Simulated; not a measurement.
# Cu4S8Y4, a composed functional: a self-consistent calculation at fixed positions

Program: an electronic-structure code (development build), plane waves with its own PAW datasets. The cell is strained, with displaced atoms. It was generated, and needn't be a real material.

## Input

Lengths are in Å, energies in eV and positions fractional. Keys for the starting density, mixing and convergence are left out.

```yaml
crystal:
  lattice:
    - [13.08526, -0.100402, -0.727667]
    - [-0.029712, 3.954476, -0.015992]
    - [-0.340267, -0.025269, 6.343051]
  atoms:
    - { symbol: Cu, position: [0.448254, 0.262409, 0.397642] }
    - { symbol: Cu, position: [0.04319, 0.741551, 0.900486] }
    - { symbol: Cu, position: [0.940365, 0.261705, 0.102238] }
    - { symbol: Cu, position: [0.559422, 0.735951, 0.619633] }
    - { symbol: S, position: [0.468086, 0.254032, 0.754724] }
    - { symbol: S, position: [0.038033, 0.783234, 0.253339] }
    - { symbol: S, position: [0.967426, 0.253542, 0.758913] }
    - { symbol: S, position: [0.543886, 0.723456, 0.261756] }
    - { symbol: "Y", position: [0.133051, 0.236701, 0.473799] }
    - { symbol: "Y", position: [0.376757, 0.754182, 0.997969] }
    - { symbol: "Y", position: [0.628579, 0.277648, 0.019334] }
    - { symbol: "Y", position: [0.869501, 0.74144, 0.507033] }
    - { symbol: S, position: [0.30249, 0.275076, 0.246874] }
    - { symbol: S, position: [0.198675, 0.748627, 0.71987] }
    - { symbol: S, position: [0.790096, 0.217893, 0.262209] }
    - { symbol: S, position: [0.706892, 0.747548, 0.780413] }
kpoints:
  mp_grid: { grid: [2, 5, 3], shift: [0.0, 0.5, 0.5] }
magnetization:
  spin_polarized: false
scf:
  occupations: { method: methfessel_paxton, width: 0.1099 }
  lower_state_search: "off"
hamiltonian:
  pseudopotentials: { kind: paw }
  xc: { exchange: { b88: 0.5, slater: 0.5 }, correlation: lda }
basis:
  ecutwfc: 420
```

## Result

- Free energy: -48934.6419 eV per cell, -3058.4151 eV per atom (its zero depends on the PAW datasets)
- Energy extrapolated to zero smearing: -48934.6419 eV per cell
- Valence electrons: 168
- k-points at the start of the run: 16
- Spin: not polarised

Electrons near each atom are the smooth valence density's integral over a sphere (radii in Å: Cu 1.40, S 1.32, Y 1.40). The spheres may overlap, only waves up to 11 Å⁻¹ are summed, and the values aren't ionic charges.

| Atom | Electrons |
|---|---|
| Cu 1 | 18.94 |
| Cu 2 | 18.71 |
| Cu 3 | 18.64 |
| Cu 4 | 18.89 |
| S 5 | 5.56 |
| S 6 | 5.58 |
| S 7 | 5.56 |
| S 8 | 5.55 |
| Y 9 | 8.97 |
| Y 10 | 8.87 |
| Y 11 | 9.01 |
| Y 12 | 8.85 |
| S 13 | 5.60 |
| S 14 | 5.49 |
| S 15 | 5.55 |
| S 16 | 5.54 |

Long-wave Fourier components of the smooth valence density, as its integral over the cell times exp(-iG·r), in electrons:

| h k l | d, Å | Re | Im |
|---|---|---|---|
| 1 0 0 | 13.026 | -0.38 | 3.25 |
| 2 0 0 | 6.513 | 54.7 | 0.48 |
| 0 0 1 | 6.314 | 1.20 | -0.90 |
| 1 0 -1 | 5.942 | 29.5 | 3.21 |
| 1 0 1 | 5.453 | 26.8 | 2.04 |
| 2 0 -1 | 4.803 | -22.3 | 0.41 |
| 3 0 0 | 4.342 | 1.47 | 2.97 |
| 2 0 1 | 4.305 | 27.8 | 4.60 |
| 0 1 0 | 3.954 | -5.47 | 0.07 |
| 1 -1 0 | 3.800 | 4.34 | -2.22 |
| 3 0 -1 | 3.775 | 50.1 | -1.03 |
| 1 1 0 | 3.767 | 1.94 | 0.11 |
| 3 0 1 | 3.409 | 42.2 | 2.56 |
| 2 -1 0 | 3.404 | -30.7 | -0.92 |

This state isn't known to be the ground state.
